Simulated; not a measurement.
# F8Tb4Cu4, PBE: a self-consistent calculation at fixed positions

Program: an electronic-structure code (development build), plane waves with its own PAW datasets. The cell is a known structure type with other elements put in, then strained and with its atoms displaced. It was generated, and needn't be a real material.

## Input

Lengths are in Å, energies in eV and positions fractional. Keys for the starting density, mixing and convergence are left out.

```yaml
crystal:
  lattice:
    - [5.846654, -0.014709, 0.058279]
    - [-0.01611, 6.213345, -0.021819]
    - [-0.815754, -0.018478, 6.119781]
  atoms:
    - { symbol: F, position: [0.090892, 0.272143, 0.499466] }
    - { symbol: F, position: [0.875261, 0.741803, 0.003573] }
    - { symbol: F, position: [0.884586, 0.786544, 0.493012] }
    - { symbol: F, position: [0.037302, 0.267053, 0.944302] }
    - { symbol: Tb, position: [0.775408, 0.023691, 0.214085] }
    - { symbol: Tb, position: [0.202422, 0.559611, 0.290597] }
    - { symbol: Tb, position: [0.183431, 0.987612, 0.766013] }
    - { symbol: Tb, position: [0.773053, 0.439864, 0.708446] }
    - { symbol: Cu, position: [0.419087, 0.162359, 0.455992] }
    - { symbol: Cu, position: [0.579611, 0.653606, 0.060812] }
    - { symbol: Cu, position: [0.582971, 0.822044, 0.561726] }
    - { symbol: Cu, position: [0.433904, 0.35725, 0.953297] }
    - { symbol: F, position: [0.433792, 0.613426, 0.750402] }
    - { symbol: F, position: [0.57153, 0.083474, 0.810338] }
    - { symbol: F, position: [0.605199, 0.393221, 0.268097] }
    - { symbol: F, position: [0.364399, 0.910248, 0.197433] }
kpoints:
  mp_grid: { grid: [3, 3, 3], shift: [0.0, 0.0, 0.0] }
magnetization:
  spin_polarized: false
scf:
  occupations: { method: fermi_dirac }
  lower_state_search: "off"
hamiltonian:
  pseudopotentials: { kind: paw }
  xc: pbe
basis:
  ecutwfc: 420
```

## Result

- Free energy: -72727.3574 eV per cell, -4545.4598 eV per atom (its zero depends on the PAW datasets)
- Energy extrapolated to zero smearing: -72725.6433 eV per cell
- Valence electrons: 208
- k-points at the start of the run: 14
- Spin: not polarised

Electrons near each atom are the smooth valence density's integral over a sphere (radii in Å: F 0.96, Tb 1.40, Cu 1.40). The spheres may overlap, only waves up to 11 Å⁻¹ are summed, and the values aren't ionic charges.

| Atom | Electrons |
|---|---|
| F 1 | 6.72 |
| F 2 | 6.74 |
| F 3 | 6.75 |
| F 4 | 6.72 |
| Tb 5 | 17.01 |
| Tb 6 | 16.91 |
| Tb 7 | 16.98 |
| Tb 8 | 17.01 |
| Cu 9 | 18.70 |
| Cu 10 | 19.30 |
| Cu 11 | 19.00 |
| Cu 12 | 19.02 |
| F 13 | 6.77 |
| F 14 | 6.73 |
| F 15 | 6.72 |
| F 16 | 6.69 |

Long-wave Fourier components of the smooth valence density, as its integral over the cell times exp(-iG·r), in electrons:

| h k l | d, Å | Re | Im |
|---|---|---|---|
| 0 1 0 | 6.213 | -1.34 | 0.61 |
| 0 0 1 | 6.128 | 0.29 | 2.38 |
| 1 0 0 | 5.803 | -46.0 | 6.40 |
| 1 0 -1 | 4.497 | -3.44 | 3.31 |
| 0 1 -1 | 4.378 | -26.8 | -0.64 |
| 0 1 1 | 4.348 | -12.3 | 1.78 |
| 1 -1 0 | 4.254 | 23.0 | 0.30 |
| 1 1 0 | 4.228 | -12.3 | -3.94 |
| 1 0 1 | 3.978 | -4.10 | 4.65 |
| 1 1 -1 | 3.643 | -9.16 | -0.40 |
| 1 -1 -1 | 3.642 | -3.18 | -4.85 |
| 1 -1 1 | 3.363 | 48.3 | 7.29 |
| 1 1 1 | 3.337 | 65.0 | 1.13 |
| 0 2 0 | 3.107 | 2.83 | 2.20 |

This state isn't known to be the ground state.
